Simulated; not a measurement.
# Si2S2Ba2, a composed functional: a self-consistent calculation at fixed positions

Program: an electronic-structure code (development build), plane waves with its own PAW datasets. The cell is a known structure type with other elements put in, at an estimated volume. It was generated, and needn't be a real material.

## Input

Lengths are in Å, energies in eV and positions fractional. Keys for the starting density, mixing and convergence are left out.

```yaml
crystal:
  lattice:
    - [3.920651, 0.0, 0.0]
    - [0.0, 3.920651, 0.0]
    - [0.0, 0.0, 9.044327]
  atoms:
    - { symbol: Si, position: [0.0, 0.0, 0.0] }
    - { symbol: Si, position: [0.5, 0.5, 0.0] }
    - { symbol: S, position: [0.5, 0.0, 0.6219] }
    - { symbol: S, position: [0.0, 0.5, 0.3781] }
    - { symbol: Ba, position: [0.5, 0.0, 0.2574] }
    - { symbol: Ba, position: [0.0, 0.5, 0.7426] }
kpoints:
  mp_grid: { grid: [3, 3, 1], shift: [0, 0, 0] }
magnetization:
  spin_polarized: false
scf:
  occupations: { method: fermi_dirac }
hamiltonian:
  pseudopotentials: { kind: paw }
  xc:
    exchange: pbe
    correlation: pbe
    exx: { coeff: 0.431, omega: 0.161 }
basis:
  ecutwfc: 420
```

## Result

The hybrid ran on the mesh above. Its free energy and density were then corrected to a 5×5×2 mesh, by adding the change that a PBE run showed between the two meshes.

- Free energy: -14995.5284 eV per cell, -2499.2547 eV per atom (its zero depends on the PAW datasets)
- Valence electrons: 40
- k-points at the start of the run: 3
- Spin: not polarised

Electrons near each atom are the smooth valence density's integral over a sphere (radii in Å: Si 1.40, S 1.32, Ba 1.40). The spheres may overlap, only waves up to 11 Å⁻¹ are summed, and the values aren't ionic charges.

| Atom | Electrons |
|---|---|
| Si 1 | 3.07 |
| Si 2 | 3.07 |
| S 3 | 5.29 |
| S 4 | 5.29 |
| Ba 5 | 7.51 |
| Ba 6 | 7.51 |

Long-wave Fourier components of the smooth valence density, as its integral over the cell times exp(-iG·r), in electrons:

| h k l | d, Å | Re | Im |
|---|---|---|---|
| 0 0 1 | 9.044 | -2.02 | 0.00 |
| 0 0 2 | 4.522 | -7.05 | 0.00 |
| 0 1 1 | 3.597 | 0.00 | -4.24 |
| 0 1 -1 | 3.597 | 0.00 | 4.24 |
| 1 0 1 | 3.597 | 0.00 | 4.24 |
| 1 0 -1 | 3.597 | 0.00 | -4.24 |
| 0 0 3 | 3.015 | 6.84 | 0.00 |
| 0 1 2 | 2.962 | 0.00 | -4.64 |
| 0 1 -2 | 2.962 | 0.00 | 4.64 |
| 1 0 2 | 2.962 | 0.00 | 4.64 |
| 1 0 -2 | 2.962 | 0.00 | -4.64 |
| 1 1 0 | 2.772 | -8.98 | 0.00 |
| 1 -1 0 | 2.772 | -8.98 | 0.00 |
| 1 1 1 | 2.651 | 4.17 | 0.00 |

This state isn't known to be the ground state.
